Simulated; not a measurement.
# Pb2Te2, r2SCAN: a self-consistent calculation at fixed positions

Program: an electronic-structure code (development build), plane waves with its own PAW datasets. The cell is a known structure type with other elements put in, then strained and with its atoms displaced. It was generated, and needn't be a real material.

## Input

Lengths are in Å, energies in eV and positions fractional. Keys for the starting density, mixing and convergence are left out.

```yaml
crystal:
  lattice:
    - [4.819352, -0.004032, 0.037176]
    - [-0.004032, 4.795214, -0.013638]
    - [0.046977, -0.017233, 6.102304]
  atoms:
    - { symbol: Pb, position: [0.022354, 0.533037, 0.204043] }
    - { symbol: Pb, position: [0.48012, 0.031435, 0.765596] }
    - { symbol: Te, position: [0.979909, 0.017182, 0.012967] }
    - { symbol: Te, position: [0.499065, 0.508345, 0.990696] }
kpoints:
  mp_grid: { grid: [4, 4, 3], shift: [0.0, 0.5, 0.0] }
magnetization:
  spin_polarized: false
scf:
  occupations: { method: fermi_dirac }
  lower_state_search: "off"
hamiltonian:
  pseudopotentials: { kind: paw }
  xc: r2scan
basis:
  ecutwfc: 500
```

## Result

- Free energy: -37828.2487 eV per cell, -9457.0622 eV per atom (its zero depends on the PAW datasets)
- Energy extrapolated to zero smearing: -37828.2170 eV per cell
- Valence electrons: 60
- k-points at the start of the run: 24
- Spin: not polarised

Electrons near each atom are the smooth valence density's integral over a sphere (radii in Å: Pb 1.40, Te 1.40). The spheres may overlap, only waves up to 11 Å⁻¹ are summed, and the values aren't ionic charges.

| Atom | Electrons |
|---|---|
| Pb 1 | 12.32 |
| Pb 2 | 12.18 |
| Te 3 | 14.44 |
| Te 4 | 14.45 |

Long-wave Fourier components of the smooth valence density, as its integral over the cell times exp(-iG·r), in electrons:

| h k l | d, Å | Re | Im |
|---|---|---|---|
| 0 0 1 | 6.102 | 31.9 | 0.09 |
| 1 0 0 | 4.819 | -0.09 | -1.27 |
| 0 1 0 | 4.795 | -0.07 | -0.58 |
| 1 0 1 | 3.810 | 1.62 | -18.6 |
| 0 1 -1 | 3.781 | -5.17 | -16.3 |
| 0 1 1 | 3.760 | 1.71 | 15.7 |
| 1 0 -1 | 3.754 | 1.52 | 20.1 |
| 1 -1 0 | 3.402 | 4.12 | -0.21 |
| 1 1 0 | 3.396 | 4.48 | 3.19 |
| 0 0 2 | 3.051 | 5.10 | -3.07 |
| 1 -1 1 | 2.990 | 17.8 | 2.28 |
| 1 1 1 | 2.976 | 18.0 | -0.35 |
| 1 1 -1 | 2.959 | 14.0 | 1.37 |
| 1 -1 -1 | 2.953 | 13.6 | 2.41 |

This state isn't known to be the ground state.
